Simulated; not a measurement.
# Cl6Rb2V2, PBE: a self-consistent calculation at fixed positions

Program: an electronic-structure code (development build), plane waves with its own PAW datasets. The cell is a known structure type with other elements put in, at an estimated volume. It was generated, and needn't be a real material.

## Input

Lengths are in Å, energies in eV and positions fractional. Keys for the starting density, mixing and convergence are left out.

```yaml
crystal:
  lattice:
    - [3.538855, 6.129473, 0.0]
    - [-3.538855, 6.129473, 0.0]
    - [0.0, 0.0, 5.897928]
  atoms:
    - { symbol: Cl, position: [0.159, 0.159, 0.25] }
    - { symbol: Cl, position: [0.841, 0.318, 0.75] }
    - { symbol: Cl, position: [0.682, 0.159, 0.25] }
    - { symbol: Cl, position: [0.841, 0.841, 0.75] }
    - { symbol: Cl, position: [0.159, 0.682, 0.25] }
    - { symbol: Cl, position: [0.318, 0.841, 0.75] }
    - { symbol: Rb, position: [0.3333, 0.3334, 0.75] }
    - { symbol: Rb, position: [0.6666, 0.6667, 0.25] }
    - { symbol: V, position: [0.0, 0.0, 0.0] }
    - { symbol: V, position: [0.0, 0.0, 0.5] }
kpoints:
  mp_grid: { grid: [3, 3, 3], shift: [0.0, 0.0, 0.0] }
magnetization:
  spin_polarized: false
scf:
  occupations: { method: fermi_dirac }
  lower_state_search: "off"
hamiltonian:
  pseudopotentials: { kind: paw }
  xc: pbe
basis:
  ecutwfc: 420
```

## Result

- Free energy: -18849.8475 eV per cell, -1884.9848 eV per atom (its zero depends on the PAW datasets)
- Energy extrapolated to zero smearing: -18849.5808 eV per cell
- Valence electrons: 86
- k-points at the start of the run: 8
- Spin: not polarised

Electrons near each atom are the smooth valence density's integral over a sphere (radii in Å: Cl 1.28, Rb 1.40, V 1.40). The spheres may overlap, only waves up to 11 Å⁻¹ are summed, and the values aren't ionic charges.

| Atom | Electrons |
|---|---|
| Cl 1 | 6.28 |
| Cl 2 | 6.28 |
| Cl 3 | 6.28 |
| Cl 4 | 6.28 |
| Cl 5 | 6.28 |
| Cl 6 | 6.28 |
| Rb 7 | 7.44 |
| Rb 8 | 7.44 |
| V 9 | 12.18 |
| V 10 | 12.18 |

Long-wave Fourier components of the smooth valence density, as its integral over the cell times exp(-iG·r), in electrons:

| h k l | d, Å | Re | Im |
|---|---|---|---|
| 0 1 0 | 6.130 | 23.7 | 0.00 |
| 1 0 0 | 6.130 | 23.7 | 0.00 |
| 1 1 0 | 6.130 | 23.7 | 0.00 |
| 0 1 1 | 4.250 | 2.35 | 0.00 |
| 0 1 -1 | 4.250 | -2.35 | 0.00 |
| 1 0 1 | 4.250 | 2.35 | 0.00 |
| 1 0 -1 | 4.250 | -2.35 | 0.00 |
| 1 1 1 | 4.250 | -2.35 | 0.00 |
| 1 1 -1 | 4.250 | 2.35 | 0.00 |
| 1 -1 0 | 3.539 | 20.0 | 0.01 |
| 1 2 0 | 3.539 | 20.0 | 0.00 |
| 2 1 0 | 3.539 | 20.0 | 0.00 |
| 0 2 0 | 3.065 | 1.94 | 0.00 |
| 2 0 0 | 3.065 | 1.94 | 0.00 |

This state isn't known to be the ground state.
